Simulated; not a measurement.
# B4Fe10P2, r2SCAN: a self-consistent calculation at fixed positions

Program: an electronic-structure code (development build), plane waves with its own PAW datasets. The cell is a crystal's, with a point defect. It was generated, and needn't be a real material.

## Input

Lengths are in Å, energies in eV and positions fractional. Keys for the starting density, mixing and convergence are left out.

```yaml
crystal:
  lattice:
    - [-0.007947, 5.421527, 0.054387]
    - [5.658793, -0.007947, 0.13644]
    - [2.696848, 2.655538, -5.16888]
  atoms:
    - { symbol: B, position: [0.872889, 0.394225, 0.989103] }
    - { symbol: Fe, position: [0.388816, 0.164078, 0.984399] }
    - { symbol: B, position: [0.134713, 0.650145, 0.977974] }
    - { symbol: B, position: [0.648968, 0.881445, 0.975347] }
    - { symbol: P, position: [0.256583, 0.230497, 0.491701] }
    - { symbol: P, position: [0.766017, 0.76255, 0.489338] }
    - { symbol: B, position: [0.013457, 0.006889, 0.995395] }
    - { symbol: Fe, position: [0.512649, 0.532473, 0.958534] }
    - { symbol: Fe, position: [0.807386, 0.315063, 0.709098] }
    - { symbol: Fe, position: [0.295297, 0.465479, 0.736062] }
    - { symbol: Fe, position: [0.44582, 0.972881, 0.738205] }
    - { symbol: Fe, position: [0.956725, 0.799797, 0.723057] }
    - { symbol: Fe, position: [0.713534, 0.538508, 0.254513] }
    - { symbol: Fe, position: [0.170732, 0.671718, 0.2914] }
    - { symbol: Fe, position: [0.011412, 0.186332, 0.289794] }
    - { symbol: Fe, position: [0.513966, 0.032364, 0.265009] }
kpoints:
  mp_grid: { grid: [4, 4, 4], shift: [0.5, 0.5, 0.0] }
magnetization:
  spin_polarized: false
scf:
  occupations: { method: fermi_dirac }
  lower_state_search: "off"
hamiltonian:
  pseudopotentials: { kind: paw }
  xc: r2scan
basis:
  ecutwfc: 500
```

## Result

- Free energy: -46995.3754 eV per cell, -2937.2110 eV per atom (its zero depends on the PAW datasets)
- Energy extrapolated to zero smearing: -46994.9819 eV per cell
- Valence electrons: 182
- k-points at the start of the run: 32
- Spin: not polarised

Electrons near each atom are the smooth valence density's integral over a sphere (radii in Å: B 1.15, Fe 1.40, P 1.39). The spheres may overlap, only waves up to 11 Å⁻¹ are summed, and the values aren't ionic charges.

| Atom | Electrons |
|---|---|
| B 1 | 3.07 |
| Fe 2 | 17.59 |
| B 3 | 3.16 |
| B 4 | 3.09 |
| P 5 | 5.13 |
| P 6 | 5.24 |
| B 7 | 2.53 |
| Fe 8 | 16.76 |
| Fe 9 | 16.27 |
| Fe 10 | 16.42 |
| Fe 11 | 16.43 |
| Fe 12 | 16.46 |
| Fe 13 | 16.14 |
| Fe 14 | 16.06 |
| Fe 15 | 16.19 |
| Fe 16 | 16.33 |

Long-wave Fourier components of the smooth valence density, as its integral over the cell times exp(-iG·r), in electrons:

| h k l | d, Å | Re | Im |
|---|---|---|---|
| 0 0 1 | 5.259 | 12.7 | 5.75 |
| 0 1 0 | 5.084 | -7.31 | -7.51 |
| 0 1 1 | 4.882 | -5.73 | -8.86 |
| 1 0 0 | 4.858 | -15.7 | -6.04 |
| 1 0 1 | 4.780 | -22.2 | -12.2 |
| 1 -1 0 | 3.920 | -7.91 | -14.3 |
| 1 1 1 | 3.906 | -19.0 | 3.09 |
| 1 1 0 | 3.210 | -5.50 | 0.68 |
| 1 -1 1 | 3.172 | 13.6 | -5.53 |
| 1 -1 -1 | 3.114 | 12.2 | -14.1 |
| 1 1 2 | 3.066 | 1.36 | 3.61 |
| 0 1 -1 | 3.046 | -4.82 | -3.09 |
| 1 0 -1 | 2.971 | -25.9 | 0.19 |
| 1 0 2 | 2.917 | -7.92 | -10.5 |

This state isn't known to be the ground state.
